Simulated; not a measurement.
# Nb2Te8, a composed functional: a self-consistent calculation at fixed positions

Program: an electronic-structure code (development build), plane waves with its own PAW datasets. The cell is strained, with displaced atoms. It was generated, and needn't be a real material.

## Input

Lengths are in Å, energies in eV and positions fractional. Keys for the starting density, mixing and convergence are left out.

```yaml
crystal:
  lattice:
    - [6.636508, 0.149329, -0.051006]
    - [0.149329, 6.651967, 0.001053]
    - [-0.053311, 0.001101, 6.876457]
  atoms:
    - { symbol: Nb, position: [0.982189, 0.999076, 0.223519] }
    - { symbol: Nb, position: [0.018016, 0.002008, 0.741662] }
    - { symbol: Te, position: [0.143793, 0.336823, 0.977162] }
    - { symbol: Te, position: [0.692412, 0.126421, 0.994352] }
    - { symbol: Te, position: [0.869742, 0.685328, 0.009068] }
    - { symbol: Te, position: [0.313428, 0.860395, 0.000879] }
    - { symbol: Te, position: [0.846322, 0.305759, 0.504888] }
    - { symbol: Te, position: [0.320777, 0.131233, 0.49783] }
    - { symbol: Te, position: [0.137134, 0.668498, 0.480123] }
    - { symbol: Te, position: [0.662248, 0.874647, 0.490427] }
kpoints:
  mp_grid: { grid: [3, 3, 3], shift: [0.5, 0.5, 0.0] }
magnetization:
  spin_polarized: false
scf:
  occupations: { method: fermi_dirac }
  lower_state_search: "off"
hamiltonian:
  pseudopotentials: { kind: paw }
  xc: { exchange: r2scan, correlation: pbe }
basis:
  ecutwfc: 500
```

## Result

- Free energy: -65083.9937 eV per cell, -6508.3994 eV per atom (its zero depends on the PAW datasets)
- Energy extrapolated to zero smearing: -65083.9319 eV per cell
- Valence electrons: 154
- k-points at the start of the run: 14
- Spin: not polarised

Electrons near each atom are the smooth valence density's integral over a sphere (radii in Å: Nb 1.40, Te 1.40). The spheres may overlap, only waves up to 11 Å⁻¹ are summed, and the values aren't ionic charges.

| Atom | Electrons |
|---|---|
| Nb 1 | 11.34 |
| Nb 2 | 11.26 |
| Te 3 | 14.07 |
| Te 4 | 14.18 |
| Te 5 | 14.14 |
| Te 6 | 14.12 |
| Te 7 | 14.08 |
| Te 8 | 14.12 |
| Te 9 | 14.05 |
| Te 10 | 14.09 |

Long-wave Fourier components of the smooth valence density, as its integral over the cell times exp(-iG·r), in electrons:

| h k l | d, Å | Re | Im |
|---|---|---|---|
| 0 0 1 | 6.876 | 1.26 | -0.59 |
| 0 1 0 | 6.647 | 35.9 | 0.29 |
| 1 0 0 | 6.631 | 33.7 | -0.46 |
| 1 0 -1 | 4.810 | 2.16 | -0.68 |
| 1 1 0 | 4.804 | -6.48 | 3.64 |
| 0 1 1 | 4.781 | 4.50 | 2.57 |
| 0 1 -1 | 4.777 | -5.22 | 3.13 |
| 1 0 1 | 4.737 | 7.31 | -0.12 |
| 1 -1 0 | 4.592 | -11.4 | 2.94 |
| 1 1 -1 | 3.958 | -3.21 | 2.63 |
| 1 1 1 | 3.918 | 4.46 | 2.13 |
| 1 -1 -1 | 3.839 | 3.70 | -0.42 |
| 1 -1 1 | 3.799 | 2.99 | 1.41 |
| 0 0 2 | 3.438 | 67.4 | 2.49 |

This state isn't known to be the ground state.
